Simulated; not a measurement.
# Mn2Al2F10, RPBE: a self-consistent calculation at fixed positions

Program: an electronic-structure code (development build), plane waves with its own PAW datasets. The cell matches entry 1000348 of the Crystallography Open Database, at 1.041 times its volume per atom.

## Input

Lengths are in Å, energies in eV and positions fractional. Keys for the starting density, mixing and convergence are left out.

```yaml
crystal:
  lattice:
    - [1.81611151, 4.99371118, 0.0]
    - [1.81611151, -4.99371118, 0.0]
    - [0.0, 0.0, -9.66613021]
  atoms:
    - { symbol: Mn, position: [0.5, 0.5, 0.0] }
    - { symbol: Mn, position: [0.5, 0.5, 0.5] }
    - { symbol: Al, position: [0.2059, 0.7941, 0.75] }
    - { symbol: Al, position: [0.7941, 0.2059, 0.25] }
    - { symbol: F, position: [0.3296, 0.6704, 0.8824] }
    - { symbol: F, position: [0.6704, 0.3296, 0.3824] }
    - { symbol: F, position: [0.6704, 0.3296, 0.1176] }
    - { symbol: F, position: [0.3296, 0.6704, 0.6176] }
    - { symbol: F, position: [0.0731, 0.9269, 0.8844] }
    - { symbol: F, position: [0.9269, 0.0731, 0.3844] }
    - { symbol: F, position: [0.9269, 0.0731, 0.1156] }
    - { symbol: F, position: [0.0731, 0.9269, 0.6156] }
    - { symbol: F, position: [0.6923, 0.3077, 0.75] }
    - { symbol: F, position: [0.3077, 0.6923, 0.25] }
kpoints:
  mp_grid: { grid: [5, 5, 2], shift: [0.5, 0.5, 0.0] }
magnetization:
  spin_polarized: false
scf:
  occupations: { method: fermi_dirac }
  lower_state_search: "off"
hamiltonian:
  pseudopotentials: { kind: paw }
  xc: rpbe
basis:
  ecutwfc: 420
```

## Result

- Free energy: -16999.6605 eV per cell, -1214.2615 eV per atom (its zero depends on the PAW datasets)
- Energy extrapolated to zero smearing: -16999.3979 eV per cell
- Valence electrons: 106
- k-points at the start of the run: 18
- Spin: not polarised

Electrons near each atom are the smooth valence density's integral over a sphere (radii in Å: Mn 1.40, Al 1.40, F 0.96). The spheres may overlap, only waves up to 11 Å⁻¹ are summed, and the values aren't ionic charges.

| Atom | Electrons |
|---|---|
| Mn 1 | 13.99 |
| Mn 2 | 13.99 |
| Al 3 | 4.45 |
| Al 4 | 4.45 |
| F 5 | 6.78 |
| F 6 | 6.78 |
| F 7 | 6.78 |
| F 8 | 6.78 |
| F 9 | 6.74 |
| F 10 | 6.74 |
| F 11 | 6.74 |
| F 12 | 6.74 |
| F 13 | 6.83 |
| F 14 | 6.83 |

Long-wave Fourier components of the smooth valence density, as its integral over the cell times exp(-iG·r), in electrons:

| h k l | d, Å | Re | Im |
|---|---|---|---|
| 1 -1 0 | 4.994 | 14.9 | 0.00 |
| 0 0 2 | 4.833 | 15.0 | 0.00 |
| 1 -1 1 | 4.437 | 8.44 | 0.00 |
| 1 -1 -1 | 4.437 | -8.44 | 0.00 |
| 1 -1 2 | 3.473 | 32.4 | 0.00 |
| 1 -1 -2 | 3.473 | 32.4 | 0.00 |
| 0 1 0 | 3.413 | -16.2 | 0.00 |
| 1 0 0 | 3.413 | -16.2 | 0.00 |
| 0 1 1 | 3.219 | -10.4 | 0.00 |
| 0 1 -1 | 3.219 | 10.4 | 0.00 |
| 1 0 1 | 3.219 | 10.4 | 0.00 |
| 1 0 -1 | 3.219 | -10.4 | 0.00 |
| 0 1 2 | 2.788 | -14.9 | 0.00 |
| 0 1 -2 | 2.788 | -14.9 | 0.00 |

This state isn't known to be the ground state.
